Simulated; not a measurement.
# K2PtOs2, a composed functional: a self-consistent calculation at fixed positions

Program: an electronic-structure code (development build), plane waves with its own PAW datasets. The cell is a known structure type with other elements put in, then strained and with its atoms displaced. It was generated, and needn't be a real material.

## Input

Lengths are in Å, energies in eV and positions fractional. Keys for the starting density, mixing and convergence are left out.

```yaml
crystal:
  lattice:
    - [-0.008694, -0.020708, 3.472725]
    - [4.733529, -3.585174, 1.745436]
    - [4.707877, 3.539719, -1.768128]
  atoms:
    - { symbol: K, position: [0.570566, 0.679621, 0.715582] }
    - { symbol: K, position: [0.464972, 0.329345, 0.329829] }
    - { symbol: Pt, position: [0.000592, 0.001307, 0.012147] }
    - { symbol: Os, position: [0.700174, 0.738328, 0.235258] }
    - { symbol: Os, position: [0.255963, 0.267783, 0.784328] }
kpoints:
  mp_grid: { grid: [6, 3, 3], shift: [0.0, 0.0, 0.0] }
magnetization:
  spin_polarized: false
scf:
  occupations: { method: fermi_dirac, width: 0.0879 }
  lower_state_search: "off"
hamiltonian:
  pseudopotentials: { kind: paw }
  xc: { exchange: slater, correlation: lda }
basis:
  ecutwfc: 420
```

## Result

- Free energy: -37465.9580 eV per cell, -7493.1916 eV per atom (its zero depends on the PAW datasets)
- Energy extrapolated to zero smearing: -37465.8543 eV per cell
- Valence electrons: 68
- k-points at the start of the run: 28
- Spin: not polarised

Electrons near each atom are the smooth valence density's integral over a sphere (radii in Å: K 1.40, Pt 1.40, Os 1.40). The spheres may overlap, only waves up to 11 Å⁻¹ are summed, and the values aren't ionic charges.

| Atom | Electrons |
|---|---|
| K 1 | 8.00 |
| K 2 | 8.00 |
| Pt 3 | 17.27 |
| Os 4 | 14.79 |
| Os 5 | 14.74 |

Long-wave Fourier components of the smooth valence density, as its integral over the cell times exp(-iG·r), in electrons:

| h k l | d, Å | Re | Im |
|---|---|---|---|
| 0 1 0 | 5.703 | 6.30 | 0.11 |
| 0 0 1 | 5.650 | 14.4 | -0.69 |
| 0 1 1 | 4.721 | 29.5 | -1.61 |
| 0 1 -1 | 3.552 | 2.62 | 1.26 |
| 1 0 -1 | 3.264 | -0.96 | -2.89 |
| 1 1 0 | 3.254 | -5.87 | -2.63 |
| 1 1 -1 | 3.134 | 3.15 | 1.11 |
| 1 0 0 | 3.105 | -1.92 | 0.61 |
| 0 2 1 | 2.888 | 13.8 | -2.22 |
| 0 1 2 | 2.867 | 25.1 | -5.31 |
| 0 2 0 | 2.851 | -12.3 | 0.81 |
| 0 0 2 | 2.825 | -12.7 | 2.42 |
| 1 0 -2 | 2.611 | 11.5 | 1.61 |
| 1 2 0 | 2.611 | 21.8 | -0.81 |

This state isn't known to be the ground state.
